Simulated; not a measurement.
# Ru2, HSE06: a self-consistent calculation at fixed positions

Program: an electronic-structure code (development build), plane waves with its own PAW datasets. The cell matches entry 1539052 of the Crystallography Open Database, at 0.986 times its volume per atom.

## Input

Lengths are in Å, energies in eV and positions fractional. Keys for the starting density, mixing and convergence are left out.

```yaml
crystal:
  lattice:
    - [1.355569, 2.347911, 0.0]
    - [-1.355569, 2.347911, 0.0]
    - [0.0, 0.0, 4.311545]
  atoms:
    - { symbol: Ru, position: [0.3333, 0.3334, 0.25] }
    - { symbol: Ru, position: [0.6666, 0.6667, 0.75] }
kpoints:
  mp_grid: { grid: [5, 5, 3], shift: [0, 0, 0] }
magnetization:
  spin_polarized: false
scf:
  occupations: { method: cold, width: 0.1574 }
hamiltonian:
  pseudopotentials: { kind: paw }
  xc: hse06
basis:
  ecutwfc: 420
```

## Result

The hybrid ran on the mesh above. Its free energy and density were then corrected to a 8×8×4 mesh, by adding the change that a PBE run showed between the two meshes.

- Free energy: -11760.6118 eV per cell, -5880.3059 eV per atom (its zero depends on the PAW datasets)
- Valence electrons: 32
- k-points at the start of the run: 18
- Spin: not polarised

Electrons near each atom are the smooth valence density's integral over a sphere (radii in Å: Ru 1.40). The spheres may overlap, only waves up to 11 Å⁻¹ are summed, and the values aren't ionic charges.

| Atom | Electrons |
|---|---|
| Ru 1 | 15.40 |
| Ru 2 | 15.40 |

Long-wave Fourier components of the smooth valence density, as its integral over the cell times exp(-iG·r), in electrons:

| h k l | d, Å | Re | Im |
|---|---|---|---|
| 0 1 0 | 2.348 | -7.28 | 0.00 |
| 1 0 0 | 2.348 | -7.28 | 0.00 |
| 1 1 0 | 2.348 | -7.27 | 0.00 |
| 0 0 2 | 2.156 | -12.9 | 0.00 |
| 1 0 1 | 2.062 | -10.4 | 0.00 |
| 1 0 -1 | 2.062 | 10.4 | 0.00 |
| 0 1 1 | 2.062 | -10.4 | 0.00 |
| 0 1 -1 | 2.062 | 10.4 | 0.00 |
| 1 1 1 | 2.062 | 10.4 | 0.00 |
| 1 1 -1 | 2.062 | -10.4 | 0.00 |
| 0 1 2 | 1.588 | 3.58 | 0.00 |
| 0 1 -2 | 1.588 | 3.58 | 0.00 |
| 1 0 2 | 1.588 | 3.58 | 0.00 |
| 1 0 -2 | 1.588 | 3.58 | 0.00 |

This state isn't known to be the ground state.
